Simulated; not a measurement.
# Sr2N, PBE: a self-consistent calculation at fixed positions

Program: an electronic-structure code (development build), plane waves with its own PAW datasets. The cell is a crystal's, with a point defect. It was generated, and needn't be a real material.

## Input

Lengths are in Å, energies in eV and positions fractional. Keys for the starting density, mixing and convergence are left out.

```yaml
crystal:
  lattice:
    - [2.001706, 3.469513, 0.000837]
    - [-2.003998, 3.470836, -0.007226]
    - [-1.987743, 1.150297, 7.671383]
  atoms:
    - { symbol: Sr, position: [0.28774, 0.443318, 0.8435] }
    - { symbol: Sr, position: [0.714703, 0.560966, 0.158704] }
    - { symbol: "N", position: [0.505261, 0.979664, 0.490002] }
kpoints:
  mp_grid: { grid: [5, 5, 3], shift: [0.5, 0.5, 0.0] }
magnetization:
  spin_polarized: false
scf:
  occupations: { method: fermi_dirac }
  lower_state_search: "off"
hamiltonian:
  pseudopotentials: { kind: paw }
  xc: pbe
basis:
  ecutwfc: 420
```

## Result

- Free energy: -7467.7238 eV per cell, -2489.2413 eV per atom (its zero depends on the PAW datasets)
- Energy extrapolated to zero smearing: -7467.6361 eV per cell
- Valence electrons: 25
- k-points at the start of the run: 38
- Spin: not polarised

Electrons near each atom are the smooth valence density's integral over a sphere (radii in Å: Sr 1.40, N 1.02). The spheres may overlap, only waves up to 11 Å⁻¹ are summed, and the values aren't ionic charges.

| Atom | Electrons |
|---|---|
| Sr 1 | 8.03 |
| Sr 2 | 8.03 |
| N 3 | 4.20 |

Long-wave Fourier components of the smooth valence density, as its integral over the cell times exp(-iG·r), in electrons:

| h k l | d, Å | Re | Im |
|---|---|---|---|
| 0 0 1 | 7.676 | 4.49 | -0.38 |
| 0 0 2 | 3.838 | -0.43 | 0.59 |
| 1 1 0 | 3.432 | -5.06 | -0.33 |
| 1 0 0 | 3.431 | -5.99 | 0.15 |
| 0 1 1 | 3.429 | -5.73 | -0.65 |
| 0 1 0 | 3.327 | -5.84 | 0.59 |
| 1 1 1 | 3.321 | -5.56 | 0.83 |
| 1 0 -1 | 3.319 | -5.88 | -0.34 |
| 1 1 -1 | 2.974 | 10.2 | -0.01 |
| 1 0 1 | 2.974 | 9.65 | 0.02 |
| 0 1 2 | 2.966 | 9.63 | 0.65 |
| 0 1 -1 | 2.777 | -9.71 | -0.15 |
| 1 1 2 | 2.769 | -9.94 | -0.41 |
| 1 0 -2 | 2.767 | -9.54 | 0.43 |

This state isn't known to be the ground state.
